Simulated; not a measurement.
# Cu2Al2F6, PBEsol: a self-consistent calculation at fixed positions

Program: an electronic-structure code (development build), plane waves with its own PAW datasets. The cell is a known structure type with other elements put in, at an estimated volume. It was generated, and needn't be a real material.

## Input

Lengths are in Å, energies in eV and positions fractional. Keys for the starting density, mixing and convergence are left out.

```yaml
crystal:
  lattice:
    - [2.96572518, 0.0, 0.0]
    - [1.48286309, -4.92104514, 0.0]
    - [0.0, 0.0, -7.23839136]
  atoms:
    - { symbol: Cu, position: [0.0, 0.0, 0.0] }
    - { symbol: Cu, position: [0.0, 0.0, 0.5] }
    - { symbol: Al, position: [0.254, 0.492, 0.75] }
    - { symbol: Al, position: [0.746, 0.508, 0.25] }
    - { symbol: F, position: [0.9276, 0.1448, 0.75] }
    - { symbol: F, position: [0.0724, 0.8552, 0.25] }
    - { symbol: F, position: [0.6273, 0.7454, 0.9424] }
    - { symbol: F, position: [0.3727, 0.2546, 0.4424] }
    - { symbol: F, position: [0.3727, 0.2546, 0.0576] }
    - { symbol: F, position: [0.6273, 0.7454, 0.5576] }
kpoints:
  mp_grid: { grid: [6, 4, 3], shift: [0.0, 0.0, 0.0] }
magnetization:
  spin_polarized: false
scf:
  occupations: { method: tetrahedron }
  lower_state_search: "off"
hamiltonian:
  pseudopotentials: { kind: paw }
  xc: pbesol
basis:
  ecutwfc: 420
```

## Result

- Free energy: -19026.0788 eV per cell, -1902.6079 eV per atom (its zero depends on the PAW datasets)
- Valence electrons: 86
- k-points at the start of the run: 28
- Spin: not polarised

Electrons near each atom are the smooth valence density's integral over a sphere (radii in Å: Cu 1.40, Al 1.40, F 0.96). The spheres may overlap, only waves up to 11 Å⁻¹ are summed, and the values aren't ionic charges.

| Atom | Electrons |
|---|---|
| Cu 1 | 19.30 |
| Cu 2 | 19.30 |
| Al 3 | 1.75 |
| Al 4 | 1.75 |
| F 5 | 6.73 |
| F 6 | 6.73 |
| F 7 | 6.71 |
| F 8 | 6.71 |
| F 9 | 6.71 |
| F 10 | 6.71 |

Long-wave Fourier components of the smooth valence density, as its integral over the cell times exp(-iG·r), in electrons:

| h k l | d, Å | Re | Im |
|---|---|---|---|
| 0 1 0 | 4.921 | 38.1 | 0.00 |
| 0 1 1 | 4.070 | 1.04 | 0.00 |
| 0 1 -1 | 4.070 | -1.04 | 0.00 |
| 0 0 2 | 3.619 | 35.6 | 0.00 |
| 0 1 2 | 2.916 | 22.5 | 0.00 |
| 0 1 -2 | 2.916 | 22.5 | 0.00 |
| 1 0 0 | 2.840 | 23.2 | 0.00 |
| 1 1 0 | 2.840 | 23.2 | 0.00 |
| 1 0 1 | 2.643 | -9.28 | 0.00 |
| 1 0 -1 | 2.643 | 9.28 | 0.00 |
| 1 1 1 | 2.643 | 9.28 | 0.00 |
| 1 1 -1 | 2.643 | -9.28 | 0.00 |
| 0 2 0 | 2.461 | 5.17 | 0.00 |
| 0 2 1 | 2.330 | 9.28 | 0.00 |

This state isn't known to be the ground state.
